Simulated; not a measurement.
# TbBe2Ge2, PBE: a self-consistent calculation at fixed positions

Program: an electronic-structure code (development build), plane waves with its own PAW datasets. The cell is a known structure type with other elements put in, at an estimated volume. It was generated, and needn't be a real material.

## Input

Lengths are in Å, energies in eV and positions fractional. Keys for the starting density, mixing and convergence are left out.

```yaml
crystal:
  lattice:
    - [2.049564, 3.549948, 0.0]
    - [-2.049564, 3.549948, 0.0]
    - [0.0, 0.0, 6.4622]
  atoms:
    - { symbol: Tb, position: [0.0, 0.0, 0.0] }
    - { symbol: Be, position: [0.3333, 0.3334, 0.6442] }
    - { symbol: Be, position: [0.6667, 0.6666, 0.3558] }
    - { symbol: Ge, position: [0.3333, 0.3334, 0.2602] }
    - { symbol: Ge, position: [0.6667, 0.6666, 0.7398] }
kpoints:
  mp_grid: { grid: [5, 5, 3], shift: [0.0, 0.0, 0.5] }
magnetization:
  spin_polarized: false
scf:
  occupations: { method: fermi_dirac, width: 0.0105 }
  lower_state_search: "off"
hamiltonian:
  pseudopotentials: { kind: paw }
  xc: pbe
basis:
  ecutwfc: 420
```

## Result

- Free energy: -18714.5396 eV per cell, -3742.9079 eV per atom (its zero depends on the PAW datasets)
- Energy extrapolated to zero smearing: -18714.5380 eV per cell
- Valence electrons: 51
- k-points at the start of the run: 24
- Spin: not polarised

Electrons near each atom are the smooth valence density's integral over a sphere (radii in Å: Tb 1.40, Be 1.31, Ge 1.40). The spheres may overlap, only waves up to 11 Å⁻¹ are summed, and the values aren't ionic charges.

| Atom | Electrons |
|---|---|
| Tb 1 | 16.86 |
| Be 2 | 1.68 |
| Be 3 | 1.68 |
| Ge 4 | 13.06 |
| Ge 5 | 13.06 |

Long-wave Fourier components of the smooth valence density, as its integral over the cell times exp(-iG·r), in electrons:

| h k l | d, Å | Re | Im |
|---|---|---|---|
| 0 0 1 | 6.462 | 13.2 | 0.00 |
| 0 1 0 | 3.550 | 1.64 | 0.00 |
| 1 0 0 | 3.550 | 1.66 | 0.00 |
| 1 1 0 | 3.550 | 1.66 | 0.00 |
| 0 0 2 | 3.231 | -8.08 | 0.00 |
| 0 1 1 | 3.111 | -3.44 | 0.00 |
| 0 1 -1 | 3.111 | 29.2 | 0.00 |
| 1 0 1 | 3.111 | -3.45 | 0.00 |
| 1 0 -1 | 3.111 | 29.2 | 0.00 |
| 1 1 1 | 3.111 | 29.2 | 0.00 |
| 1 1 -1 | 3.111 | -3.45 | 0.00 |
| 0 1 2 | 2.389 | 19.4 | 0.00 |
| 0 1 -2 | 2.389 | 16.4 | 0.00 |
| 1 0 2 | 2.389 | 19.4 | 0.00 |

This state isn't known to be the ground state.
